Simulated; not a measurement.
# LiPd3B, a composed functional: a self-consistent calculation at fixed positions

Program: an electronic-structure code (development build), plane waves with its own PAW datasets. The cell is a known structure type with other elements put in, at an estimated volume. It was generated, and needn't be a real material.

## Input

Lengths are in Å, energies in eV and positions fractional. Keys for the starting density, mixing and convergence are left out.

```yaml
crystal:
  lattice:
    - [3.813375, 0.0, 0.0]
    - [0.0, 3.813375, 0.0]
    - [0.0, 0.0, 3.813375]
  atoms:
    - { symbol: Li, position: [0.0, 0.0, 0.0] }
    - { symbol: Pd, position: [0.0, 0.5, 0.5], spin: 1.0 }
    - { symbol: Pd, position: [0.5, 0.0, 0.5], spin: -1.0 }
    - { symbol: Pd, position: [0.5, 0.5, 0.0], spin: -1.0 }
    - { symbol: B, position: [0.5, 0.5, 0.5] }
kpoints:
  mp_grid: { grid: [3, 3, 3], shift: [0, 0, 0] }
magnetization:
  spin_polarized: true
scf:
  occupations: { method: gaussian, width: 0.012 }
hamiltonian:
  pseudopotentials: { kind: paw }
  xc:
    exchange: pbe
    correlation: pbe
    exx: { coeff: 0.196, omega: 0.2 }
basis:
  ecutwfc: 420
```

## Result

The hybrid ran on the mesh above. Its free energy and density were then corrected to a 5×5×5 mesh, by adding the change that a PBE run showed between the two meshes.

- Free energy: -21285.1511 eV per cell, -4257.0302 eV per atom (its zero depends on the PAW datasets)
- Valence electrons: 60
- Spin: collinear
- Total spin moment of the cell: about -0.1 μB

Electrons near each atom are the smooth valence density's integral over a sphere (radii in Å: Li 1.40, Pd 1.40, B 1.15). The spheres may overlap, only waves up to 11 Å⁻¹ are summed, and the values aren't ionic charges. The spin moments are the program's own, from other spheres that don't overlap.

| Atom | Electrons | Spin moment, μB |
|---|---|---|
| Li 1 | 3.12 | -0.01 |
| Pd 2 | 18.06 | -0.01 |
| Pd 3 | 18.05 | -0.04 |
| Pd 4 | 18.06 | -0.01 |
| B 5 | 4.59 | -0.01 |

Long-wave Fourier components of the smooth valence density, as its integral over the cell times exp(-iG·r), in electrons:

| h k l | d, Å | Re | Im |
|---|---|---|---|
| 0 0 1 | 3.813 | -13.3 | 0.00 |
| 0 1 0 | 3.813 | -13.3 | 0.00 |
| 1 0 0 | 3.813 | -13.3 | 0.00 |
| 0 1 1 | 2.696 | -7.70 | 0.00 |
| 0 1 -1 | 2.696 | -7.70 | 0.00 |
| 1 0 1 | 2.696 | -7.72 | 0.00 |
| 1 0 -1 | 2.696 | -7.72 | 0.00 |
| 1 1 0 | 2.696 | -7.70 | 0.00 |
| 1 -1 0 | 2.696 | -7.70 | 0.00 |
| 1 1 1 | 2.202 | 26.2 | 0.00 |
| 1 1 -1 | 2.202 | 26.2 | 0.00 |
| 1 -1 1 | 2.202 | 26.2 | 0.00 |
| 1 -1 -1 | 2.202 | 26.2 | 0.00 |
| 0 0 2 | 1.907 | 22.4 | 0.00 |

This state isn't known to be the ground state.
